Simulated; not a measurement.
# F6CrHg, r2SCAN +U: a self-consistent calculation at fixed positions

Program: an electronic-structure code (development build), plane waves with its own PAW datasets. The cell is strained, with displaced atoms. It was generated, and needn't be a real material.

## Input

Lengths are in Å, energies in eV and positions fractional. Keys for the starting density, mixing and convergence are left out.

```yaml
crystal:
  lattice:
    - [5.286119, -0.000385, 0.002411]
    - [-2.643393, 4.584821, -0.001401]
    - [0.002458, -3.056624, 4.916633]
  atoms:
    - { symbol: F, position: [0.290704, 0.83899, 0.763123] }
    - { symbol: F, position: [0.923596, 0.184889, 0.793402] }
    - { symbol: F, position: [0.614229, 0.526897, 0.765855] }
    - { symbol: F, position: [0.773977, 0.171853, 0.220595] }
    - { symbol: F, position: [0.061958, 0.824939, 0.195335] }
    - { symbol: F, position: [0.366479, 0.442544, 0.195172] }
    - { symbol: Cr, position: [0.014044, 0.005808, 0.97153] }
    - { symbol: Hg, position: [0.515448, 0.982186, 0.48239] }
kpoints:
  mp_grid: { grid: [4, 5, 4], shift: [0.0, 0.0, 0.0] }
magnetization:
  spin_polarized: true
scf:
  occupations: { method: methfessel_paxton, width: 0.211 }
hamiltonian:
  pseudopotentials: { kind: paw }
  xc: r2scan
  hubbard:
    projectors: all-electron-ortho-atomic
    sites: [{ species: Cr, l: d, u_eff: 1.52 }]
total_charge: 1
basis:
  ecutwfc: 500
```

## Result

- Free energy: -22068.9389 eV per cell, -2758.6174 eV per atom (its zero depends on the PAW datasets)
- Energy extrapolated to zero smearing: -22068.9425 eV per cell
- Valence electrons: 75
- k-points at the start of the run: 42
- Spin: collinear
- Total spin moment of the cell: about 1.0 μB

Electrons near each atom are the smooth valence density's integral over a sphere (radii in Å: F 0.96, Cr 1.40, Hg 1.40). The spheres may overlap, only waves up to 11 Å⁻¹ are summed, and the values aren't ionic charges. The spin moments are the program's own, from other spheres that don't overlap.

| Atom | Electrons | Spin moment, μB |
|---|---|---|
| F 1 | 6.56 | -0.27 |
| F 2 | 6.65 | -0.10 |
| F 3 | 6.57 | -0.21 |
| F 4 | 6.56 | -0.24 |
| F 5 | 6.58 | -0.17 |
| F 6 | 6.65 | -0.11 |
| Cr 7 | 13.32 | 1.91 |
| Hg 8 | 18.11 | -0.26 |

Eigenvalues of the Hubbard occupation matrices (spin up; spin down):

- Cr 7 3d: 0.30 0.39 0.43 0.94 0.95; 0.09 0.09 0.13 0.21 0.26

Long-wave Fourier components of the smooth valence density, as its integral over the cell times exp(-iG·r), in electrons:

| h k l | d, Å | Re | Im |
|---|---|---|---|
| 0 0 1 | 4.917 | 3.46 | 0.76 |
| 0 1 -1 | 4.378 | -1.97 | -2.67 |
| 1 0 0 | 4.374 | -2.77 | 0.65 |
| 1 -1 0 | 4.373 | -4.33 | 4.12 |
| 0 1 0 | 3.893 | 24.3 | -0.27 |
| 1 -1 1 | 3.892 | 25.3 | -1.19 |
| 1 0 -1 | 3.889 | 27.0 | -2.92 |
| 0 1 -2 | 2.873 | 18.4 | -4.92 |
| 1 0 1 | 2.873 | 20.8 | -2.35 |
| 1 -1 -1 | 2.871 | 21.1 | -3.55 |
| 1 -2 1 | 2.646 | 1.17 | -1.36 |
| 1 1 -1 | 2.646 | 3.71 | -2.48 |
| 2 -1 0 | 2.643 | 8.12 | -3.56 |
| 1 -1 2 | 2.481 | -4.48 | -0.35 |

This state isn't known to be the ground state.
